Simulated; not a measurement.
# Ba2Ti2O6, r2SCAN +U: a self-consistent calculation at fixed positions

Program: an electronic-structure code (development build), plane waves with its own PAW datasets. The cell matches entry 5910149 of the Crystallography Open Database, at 1.025 times its volume per atom.

## Input

Lengths are in Å, energies in eV and positions fractional. Keys for the starting density, mixing and convergence are left out.

```yaml
crystal:
  lattice:
    - [8.00452296, 0.0, 0.0]
    - [0.0, 4.00226148, 0.0]
    - [0.0, 0.0, 4.00226148]
  atoms:
    - { symbol: Ba, position: [0.0, 0.0, 0.0] }
    - { symbol: Ba, position: [0.5, 0.0, 0.0] }
    - { symbol: Ti, position: [0.25, 0.5, 0.5] }
    - { symbol: Ti, position: [0.75, 0.5, 0.5] }
    - { symbol: O, position: [0.25, 0.5, 0.0] }
    - { symbol: O, position: [0.75, 0.5, 0.0] }
    - { symbol: O, position: [0.0, 0.5, 0.5] }
    - { symbol: O, position: [0.5, 0.5, 0.5] }
    - { symbol: O, position: [0.25, 0.0, 0.5] }
    - { symbol: O, position: [0.75, 0.0, 0.5] }
kpoints:
  mp_grid: { grid: [3, 5, 5], shift: [0.0, 0.0, 0.0] }
magnetization:
  spin_polarized: true
scf:
  occupations: { method: fermi_dirac, width: 0.1427 }
hamiltonian:
  pseudopotentials: { kind: paw }
  xc: r2scan
  hubbard: { projectors: atomic, sites: [{ species: Ti, l: d, u_eff: 6.6 }] }
basis:
  ecutwfc: 500
```

## Result

- Free energy: -20353.0898 eV per cell, -2035.3090 eV per atom (its zero depends on the PAW datasets)
- Energy extrapolated to zero smearing: -20353.0898 eV per cell
- Valence electrons: 80
- k-points at the start of the run: 12
- Spin: collinear, with every site's spin moment under 0.01 μB

Electrons near each atom are the smooth valence density's integral over a sphere (radii in Å: Ba 1.40, Ti 1.40, O 0.95). The spheres may overlap, only waves up to 11 Å⁻¹ are summed, and the values aren't ionic charges.

| Atom | Electrons |
|---|---|
| Ba 1 | 7.45 |
| Ba 2 | 7.45 |
| Ti 3 | 11.51 |
| Ti 4 | 11.51 |
| O 5 | 5.77 |
| O 6 | 5.77 |
| O 7 | 5.77 |
| O 8 | 5.77 |
| O 9 | 5.77 |
| O 10 | 5.77 |

Long-wave Fourier components of the smooth valence density, as its integral over the cell times exp(-iG·r), in electrons:

| h k l | d, Å | Re | Im |
|---|---|---|---|
| 0 0 1 | 4.002 | -16.9 | 0.00 |
| 0 1 0 | 4.002 | -16.9 | 0.00 |
| 2 0 0 | 4.002 | -16.9 | 0.00 |
| 0 1 1 | 2.830 | 10.8 | 0.00 |
| 0 1 -1 | 2.830 | 10.8 | 0.00 |
| 2 0 1 | 2.830 | 10.8 | 0.00 |
| 2 0 -1 | 2.830 | 10.8 | 0.00 |
| 2 1 0 | 2.830 | 10.8 | 0.00 |
| 2 -1 0 | 2.830 | 10.8 | 0.00 |
| 2 1 1 | 2.311 | 14.4 | 0.00 |
| 2 1 -1 | 2.311 | 14.4 | 0.00 |
| 2 -1 1 | 2.311 | 14.4 | 0.00 |
| 2 -1 -1 | 2.311 | 14.4 | 0.00 |
| 0 0 2 | 2.001 | 29.8 | 0.00 |

This state isn't known to be the ground state.
